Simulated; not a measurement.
# Sb2Ni2Sm, r2SCAN +U: a self-consistent calculation at fixed positions

Program: an electronic-structure code (development build), plane waves with its own PAW datasets. The cell matches entry 1538978 of the Crystallography Open Database, at 0.992 times its volume per atom.

## Input

Lengths are in Å, energies in eV and positions fractional. Keys for the starting density, mixing and convergence are left out.

```yaml
crystal:
  lattice:
    - [-2.1246666, 2.1246666, 4.89057263]
    - [2.1246666, -2.1246666, 4.89057263]
    - [2.1246666, 2.1246666, -4.89057263]
  atoms:
    - { symbol: Sb, position: [0.375, 0.375, 0.0] }
    - { symbol: Sb, position: [0.625, 0.625, 0.0] }
    - { symbol: Ni, position: [0.75, 0.25, 0.5] }
    - { symbol: Ni, position: [0.25, 0.75, 0.5] }
    - { symbol: Sm, position: [0.0, 0.0, 0.0] }
kpoints:
  mp_grid: { grid: [5, 5, 6], shift: [0.0, 0.0, 0.5] }
magnetization:
  spin_polarized: true
scf:
  occupations: { method: cold, width: 0.2155 }
hamiltonian:
  pseudopotentials: { kind: paw }
  xc: r2scan
  hubbard:
    projectors: all-electron-ortho-atomic
    sites:
      - { species: Ni, l: d, u_eff: 4.62 }
      - { species: Sm, l: f, u_eff: 6.45 }
basis:
  ecutwfc: 500
```

## Result

- Free energy: -32944.3516 eV per cell, -6588.8703 eV per atom (its zero depends on the PAW datasets)
- Energy extrapolated to zero smearing: -32944.3512 eV per cell
- Valence electrons: 82
- k-points at the start of the run: 45
- Spin: collinear
- Total spin moment of the cell: about 6.0 μB

Electrons near each atom are the smooth valence density's integral over a sphere (radii in Å: Sb 1.40, Ni 1.38, Sm 1.40). The spheres may overlap, only waves up to 11 Å⁻¹ are summed, and the values aren't ionic charges. The spin moments are the program's own, from other spheres that don't overlap.

| Atom | Electrons | Spin moment, μB |
|---|---|---|
| Sb 1 | 13.65 | -0.01 |
| Sb 2 | 13.65 | -0.01 |
| Ni 3 | 18.11 | -0.02 |
| Ni 4 | 18.11 | -0.02 |
| Sm 5 | 13.95 | 5.89 |

Long-wave Fourier components of the smooth valence density, as its integral over the cell times exp(-iG·r), in electrons:

| h k l | d, Å | Re | Im |
|---|---|---|---|
| 1 1 -1 | 4.891 | -20.0 | 0.00 |
| 0 1 0 | 3.897 | -4.22 | 0.00 |
| 0 1 -1 | 3.897 | -4.23 | 0.00 |
| 1 0 0 | 3.897 | -4.22 | 0.00 |
| 1 0 -1 | 3.897 | -4.23 | 0.00 |
| 0 0 1 | 3.005 | -0.94 | 0.00 |
| 1 -1 0 | 3.005 | -0.94 | 0.00 |
| 1 2 -2 | 2.587 | 18.6 | 0.00 |
| 1 2 -1 | 2.587 | 18.6 | 0.00 |
| 2 1 -2 | 2.587 | 18.6 | 0.00 |
| 2 1 -1 | 2.587 | 18.6 | 0.00 |
| 0 2 -1 | 2.560 | 32.8 | 0.00 |
| 1 1 0 | 2.560 | 32.8 | 0.00 |
| 1 1 -2 | 2.560 | 32.8 | 0.00 |

This state isn't known to be the ground state. An open f shell has many self-consistent states, and a run often ends in a higher one.
